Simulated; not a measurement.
# Ge2Fe4O8, a composed functional: a self-consistent calculation at fixed positions

Program: an electronic-structure code (development build), plane waves with its own PAW datasets. The cell is strained, with displaced atoms. It was generated, and needn't be a real material.

## Input

Lengths are in Å, energies in eV and positions fractional. Keys for the starting density, mixing and convergence are left out.

```yaml
crystal:
  lattice:
    - [0.008729, 4.041662, 4.058681]
    - [4.056294, -1.5e-05, 4.067425]
    - [4.059787, 4.053897, -0.003507]
  atoms:
    - { symbol: Ge, position: [0.120478, 0.123539, 0.130853] }
    - { symbol: Ge, position: [0.883596, 0.890074, 0.873811] }
    - { symbol: Fe, position: [0.501767, 0.527905, 0.527471] }
    - { symbol: Fe, position: [0.05909, 0.518991, 0.455005] }
    - { symbol: Fe, position: [0.46825, 0.450165, 0.028178] }
    - { symbol: Fe, position: [0.424718, 0.07487, 0.493323] }
    - { symbol: O, position: [0.256388, 0.251497, 0.243003] }
    - { symbol: O, position: [0.253599, 0.725828, 0.765438] }
    - { symbol: O, position: [0.244083, 0.269601, 0.768284] }
    - { symbol: O, position: [0.771373, 0.237694, 0.747668] }
    - { symbol: O, position: [0.77093, 0.192851, 0.262314] }
    - { symbol: O, position: [0.768157, 0.752299, 0.736119] }
    - { symbol: O, position: [0.236523, 0.793617, 0.216543] }
    - { symbol: O, position: [0.727741, 0.760376, 0.2748] }
kpoints:
  mp_grid: { grid: [4, 4, 4], shift: [0.0, 0.0, 0.0] }
magnetization:
  spin_polarized: false
scf:
  occupations: { method: fermi_dirac }
  lower_state_search: "off"
hamiltonian:
  pseudopotentials: { kind: paw }
  xc: { exchange: r2scan, correlation: pbesol }
basis:
  ecutwfc: 500
```

## Result

- Free energy: -31126.6703 eV per cell, -2223.3336 eV per atom (its zero depends on the PAW datasets)
- Energy extrapolated to zero smearing: -31126.6588 eV per cell
- Valence electrons: 140
- k-points at the start of the run: 36
- Spin: not polarised

Electrons near each atom are the smooth valence density's integral over a sphere (radii in Å: Ge 1.40, Fe 1.40, O 0.95). The spheres may overlap, only waves up to 11 Å⁻¹ are summed, and the values aren't ionic charges.

| Atom | Electrons |
|---|---|
| Ge 1 | 16.32 |
| Ge 2 | 14.98 |
| Fe 3 | 16.41 |
| Fe 4 | 16.26 |
| Fe 5 | 16.78 |
| Fe 6 | 16.65 |
| O 7 | 6.14 |
| O 8 | 5.95 |
| O 9 | 5.92 |
| O 10 | 5.95 |
| O 11 | 5.92 |
| O 12 | 5.72 |
| O 13 | 6.07 |
| O 14 | 5.79 |

Long-wave Fourier components of the smooth valence density, as its integral over the cell times exp(-iG·r), in electrons:

| h k l | d, Å | Re | Im |
|---|---|---|---|
| 0 0 1 | 4.690 | -10.2 | -4.53 |
| 1 1 1 | 4.685 | 12.3 | 7.99 |
| 0 1 0 | 4.685 | -8.14 | -6.94 |
| 1 0 0 | 4.671 | -7.99 | -13.9 |
| 1 1 0 | 4.065 | 1.46 | 11.6 |
| 0 1 1 | 4.054 | 0.87 | -3.20 |
| 1 0 1 | 4.048 | -1.37 | 1.95 |
| 0 1 -1 | 2.873 | 20.2 | -1.00 |
| 1 2 1 | 2.872 | -17.2 | -13.7 |
| 1 1 2 | 2.869 | -20.3 | -7.21 |
| 1 0 -1 | 2.868 | 20.5 | 4.72 |
| 2 1 1 | 2.864 | -17.7 | -20.0 |
| 1 -1 0 | 2.860 | 24.0 | -1.82 |
| 1 2 0 | 2.452 | -23.5 | -4.05 |

This state isn't known to be the ground state.
